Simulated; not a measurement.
# In4S8Zn2, PBE: a self-consistent calculation at fixed positions

Program: an electronic-structure code (development build), plane waves with its own PAW datasets. The cell is strained, with displaced atoms. It was generated, and needn't be a real material.

## Input

Lengths are in Å, energies in eV and positions fractional. Keys for the starting density, mixing and convergence are left out.

```yaml
crystal:
  lattice:
    - [3.773956, 0.0336, 0.074061]
    - [-1.85788, 3.279395, 0.022166]
    - [0.474762, 0.438176, 24.288049]
  atoms:
    - { symbol: In, position: [0.036618, 0.001017, 0.257157] }
    - { symbol: In, position: [0.069538, 0.980457, 0.738564] }
    - { symbol: S, position: [0.414176, 0.717144, 0.191157] }
    - { symbol: S, position: [0.649598, 0.354396, 0.799803] }
    - { symbol: Zn, position: [0.35907, 0.703967, 0.602521] }
    - { symbol: Zn, position: [0.73486, 0.378471, 0.406939] }
    - { symbol: S, position: [0.266985, 0.640489, 0.94054] }
    - { symbol: S, position: [0.647262, 0.32147, 0.065174] }
    - { symbol: In, position: [0.313726, 0.621663, 0.085721] }
    - { symbol: In, position: [0.700086, 0.332516, 0.908441] }
    - { symbol: S, position: [0.374227, 0.742967, 0.695041] }
    - { symbol: S, position: [0.633419, 0.324961, 0.304593] }
    - { symbol: S, position: [0.33349, 0.70237, 0.424554] }
    - { symbol: S, position: [0.694807, 0.3586, 0.55632] }
kpoints:
  mp_grid: { grid: [6, 6, 1], shift: [0.0, 0.5, 0.5] }
magnetization:
  spin_polarized: false
scf:
  occupations: { method: fermi_dirac }
  lower_state_search: "off"
hamiltonian:
  pseudopotentials: { kind: paw }
  xc: pbe
basis:
  ecutwfc: 420
```

## Result

- Free energy: -36247.0308 eV per cell, -2589.0736 eV per atom (its zero depends on the PAW datasets)
- Energy extrapolated to zero smearing: -36246.9690 eV per cell
- Valence electrons: 124
- k-points at the start of the run: 18
- Spin: not polarised

Electrons near each atom are the smooth valence density's integral over a sphere (radii in Å: In 1.40, S 1.32, Zn 1.40). The spheres may overlap, only waves up to 11 Å⁻¹ are summed, and the values aren't ionic charges.

| Atom | Electrons |
|---|---|
| In 1 | 11.55 |
| In 2 | 11.88 |
| S 3 | 5.32 |
| S 4 | 5.37 |
| Zn 5 | 11.32 |
| Zn 6 | 11.67 |
| S 7 | 5.72 |
| S 8 | 5.81 |
| In 9 | 11.97 |
| In 10 | 11.87 |
| S 11 | 5.78 |
| S 12 | 5.48 |
| S 13 | 5.52 |
| S 14 | 5.18 |

Long-wave Fourier components of the smooth valence density, as its integral over the cell times exp(-iG·r), in electrons:

| h k l | d, Å | Re | Im |
|---|---|---|---|
| 0 0 1 | 24.263 | 0.87 | 0.19 |
| 0 0 2 | 12.131 | -7.83 | -0.61 |
| 0 0 3 | 8.088 | 8.36 | -2.02 |
| 0 0 4 | 6.066 | -5.38 | 2.18 |
| 0 0 5 | 4.853 | -3.64 | -2.29 |
| 0 0 6 | 4.044 | -55.3 | -1.38 |
| 0 0 7 | 3.466 | 1.35 | -0.05 |
| 1 0 0 | 3.297 | -10.4 | -2.55 |
| 0 1 0 | 3.294 | -12.9 | 2.93 |
| 1 0 1 | 3.290 | 2.42 | -3.75 |
| 0 1 1 | 3.280 | -5.79 | -1.08 |
| 1 -1 0 | 3.250 | -16.2 | -5.62 |
| 0 1 -1 | 3.249 | 0.17 | -5.67 |
| 1 0 -1 | 3.245 | -3.13 | -0.56 |

This state isn't known to be the ground state.
